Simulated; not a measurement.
# Sc3SnB, a composed functional: a self-consistent calculation at fixed positions

Program: an electronic-structure code (development build), plane waves with its own PAW datasets. The cell matches entry 1511324 of the Crystallography Open Database, at 0.973 times its volume per atom.

## Input

Lengths are in Å, energies in eV and positions fractional. Keys for the starting density, mixing and convergence are left out.

```yaml
crystal:
  lattice:
    - [4.52916, 0.0, 0.0]
    - [0.0, 4.52916, 0.0]
    - [0.0, 0.0, 4.52916]
  atoms:
    - { symbol: Sc, position: [0.0, 0.5, 0.5] }
    - { symbol: Sc, position: [0.5, 0.0, 0.5] }
    - { symbol: Sc, position: [0.5, 0.5, 0.0] }
    - { symbol: Sn, position: [0.0, 0.0, 0.0] }
    - { symbol: B, position: [0.5, 0.5, 0.5] }
kpoints:
  mp_grid: { grid: [4, 4, 4], shift: [0.0, 0.0, 0.0] }
magnetization:
  spin_polarized: false
scf:
  occupations: { method: fermi_dirac }
  lower_state_search: "off"
hamiltonian:
  pseudopotentials: { kind: paw }
  xc: { exchange: slater, correlation: pbe }
basis:
  ecutwfc: 420
```

## Result

- Free energy: -12173.0578 eV per cell, -2434.6116 eV per atom (its zero depends on the PAW datasets)
- Energy extrapolated to zero smearing: -12173.0253 eV per cell
- Valence electrons: 50
- k-points at the start of the run: 10
- Spin: not polarised

Electrons near each atom are the smooth valence density's integral over a sphere (radii in Å: Sc 1.40, Sn 1.40, B 1.15). The spheres may overlap, only waves up to 11 Å⁻¹ are summed, and the values aren't ionic charges.

| Atom | Electrons |
|---|---|
| Sc 1 | 9.73 |
| Sc 2 | 9.73 |
| Sc 3 | 9.73 |
| Sn 4 | 12.33 |
| B 5 | 3.01 |

Long-wave Fourier components of the smooth valence density, as its integral over the cell times exp(-iG·r), in electrons:

| h k l | d, Å | Re | Im |
|---|---|---|---|
| 0 0 1 | 4.529 | 0.12 | 0.00 |
| 0 1 0 | 4.529 | 0.12 | 0.00 |
| 1 0 0 | 4.529 | 0.12 | 0.00 |
| 0 1 1 | 3.203 | 3.68 | 0.00 |
| 0 1 -1 | 3.203 | 3.68 | 0.00 |
| 1 0 1 | 3.203 | 3.68 | 0.00 |
| 1 0 -1 | 3.203 | 3.68 | 0.00 |
| 1 1 0 | 3.203 | 3.68 | 0.00 |
| 1 -1 0 | 3.203 | 3.68 | 0.00 |
| 1 1 1 | 2.615 | 22.6 | 0.00 |
| 1 1 -1 | 2.615 | 22.6 | 0.00 |
| 1 -1 1 | 2.615 | 22.6 | 0.00 |
| 1 -1 -1 | 2.615 | 22.6 | 0.00 |
| 0 0 2 | 2.265 | 21.0 | 0.00 |

This state isn't known to be the ground state.
